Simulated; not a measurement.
# B2Fe2N6, r2SCAN: a self-consistent calculation at fixed positions

Program: an electronic-structure code (development build), plane waves with its own PAW datasets. The cell is a known structure type with other elements put in, at an estimated volume. It was generated, and needn't be a real material.

## Input

Lengths are in Å, energies in eV and positions fractional. Keys for the starting density, mixing and convergence are left out.

```yaml
crystal:
  lattice:
    - [2.38850734, 4.13701239, 0.0]
    - [-2.38850734, 4.13701239, 0.0]
    - [0.0, -2.75800792, 4.98870602]
  atoms:
    - { symbol: B, position: [0.25, 0.25, 0.75] }
    - { symbol: B, position: [0.75, 0.75, 0.25] }
    - { symbol: Fe, position: [0.0, 0.0, 0.0] }
    - { symbol: Fe, position: [0.5, 0.5, 0.5] }
    - { symbol: "N", position: [0.5481, 0.9519, 0.75] }
    - { symbol: "N", position: [0.25, 0.5481, 0.75] }
    - { symbol: "N", position: [0.9519, 0.25, 0.75] }
    - { symbol: "N", position: [0.4519, 0.0481, 0.25] }
    - { symbol: "N", position: [0.75, 0.4519, 0.25] }
    - { symbol: "N", position: [0.0481, 0.75, 0.25] }
kpoints:
  mp_grid: { grid: [5, 5, 4], shift: [0.0, 0.0, 0.5] }
magnetization:
  spin_polarized: false
scf:
  occupations: { method: gaussian, width: 0.0832 }
  lower_state_search: "off"
hamiltonian:
  pseudopotentials: { kind: paw }
  xc: r2scan
basis:
  ecutwfc: 500
```

## Result

- Free energy: -11587.1068 eV per cell, -1158.7107 eV per atom (its zero depends on the PAW datasets)
- Energy extrapolated to zero smearing: -11587.0969 eV per cell
- Valence electrons: 68
- k-points at the start of the run: 30
- Spin: not polarised

Electrons near each atom are the smooth valence density's integral over a sphere (radii in Å: B 1.15, Fe 1.40, N 1.02). The spheres may overlap, only waves up to 11 Å⁻¹ are summed, and the values aren't ionic charges.

| Atom | Electrons |
|---|---|
| B 1 | 4.66 |
| B 2 | 4.66 |
| Fe 3 | 15.80 |
| Fe 4 | 15.80 |
| N 5 | 4.86 |
| N 6 | 4.86 |
| N 7 | 4.86 |
| N 8 | 4.86 |
| N 9 | 4.86 |
| N 10 | 4.86 |

Long-wave Fourier components of the smooth valence density, as its integral over the cell times exp(-iG·r), in electrons:

| h k l | d, Å | Re | Im |
|---|---|---|---|
| 0 1 -1 | 3.621 | 18.5 | 0.00 |
| 1 1 0 | 3.621 | 18.5 | 0.00 |
| 1 0 -1 | 3.621 | 18.5 | 0.00 |
| 1 1 -2 | 2.775 | 26.4 | 0.00 |
| 0 1 1 | 2.775 | 26.4 | 0.00 |
| 1 0 1 | 2.775 | 26.4 | 0.00 |
| 0 0 2 | 2.494 | 1.30 | 0.00 |
| 1 2 -1 | 2.389 | 13.5 | 0.00 |
| 1 -1 0 | 2.389 | 13.5 | 0.00 |
| 2 1 -1 | 2.389 | 13.5 | 0.00 |
| 1 2 -2 | 2.154 | 11.4 | 0.00 |
| 1 2 0 | 2.154 | -11.4 | 0.00 |
| 1 -1 1 | 2.154 | -11.4 | 0.00 |
| 1 -1 -1 | 2.154 | 11.4 | 0.00 |

This state isn't known to be the ground state.
